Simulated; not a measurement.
# RbSb, a composed functional: a self-consistent calculation at fixed positions

Program: an electronic-structure code (development build), plane waves with its own PAW datasets. The cell is a known structure type with other elements put in, at an estimated volume. It was generated, and needn't be a real material.

## Input

Lengths are in Å, energies in eV and positions fractional. Keys for the starting density, mixing and convergence are left out.

```yaml
crystal:
  lattice:
    - [0.0, 3.401444, 3.401444]
    - [3.401444, 0.0, 3.401444]
    - [3.401444, 3.401444, 0.0]
  atoms:
    - { symbol: Rb, position: [0.0, 0.0, 0.0] }
    - { symbol: Sb, position: [0.5, 0.5, 0.5] }
kpoints:
  mp_grid: { grid: [3, 3, 3], shift: [0, 0, 0] }
magnetization:
  spin_polarized: false
scf:
  occupations: { method: cold, width: 0.0159 }
hamiltonian:
  pseudopotentials: { kind: paw }
  xc: { preset: r2scan0, exx: 0.367 }
basis:
  ecutwfc: 500
```

## Result

The hybrid ran on the mesh above. Its free energy and density were then corrected to a 5×5×5 mesh, by adding the change that an r2SCAN run showed between the two meshes.

- Free energy: -9774.9058 eV per cell, -4887.4529 eV per atom (its zero depends on the PAW datasets)
- Valence electrons: 24
- k-points at the start of the run: 4
- Spin: not polarised

Electrons near each atom are the smooth valence density's integral over a sphere (radii in Å: Rb 1.40, Sb 1.40). The spheres may overlap, only waves up to 11 Å⁻¹ are summed, and the values aren't ionic charges.

| Atom | Electrons |
|---|---|
| Rb 1 | 7.53 |
| Sb 2 | 12.96 |

Long-wave Fourier components of the smooth valence density, as its integral over the cell times exp(-iG·r), in electrons:

| h k l | d, Å | Re | Im |
|---|---|---|---|
| 0 0 1 | 3.928 | -5.20 | 0.00 |
| 0 1 0 | 3.928 | -5.20 | 0.00 |
| 1 0 0 | 3.928 | -5.20 | 0.00 |
| 1 1 1 | 3.928 | -5.20 | 0.00 |
| 0 1 1 | 3.401 | 14.5 | 0.00 |
| 1 0 1 | 3.401 | 14.5 | 0.00 |
| 1 1 0 | 3.401 | 14.5 | 0.00 |
| 1 2 1 | 2.405 | 10.1 | 0.00 |
| 2 1 1 | 2.405 | 10.1 | 0.00 |
| 0 1 -1 | 2.405 | 10.1 | 0.00 |
| 1 0 -1 | 2.405 | 10.1 | 0.00 |
| 1 1 2 | 2.405 | 10.1 | 0.00 |
| 1 -1 0 | 2.405 | 10.1 | 0.00 |
| 0 1 2 | 2.051 | -4.03 | 0.00 |

This state isn't known to be the ground state.
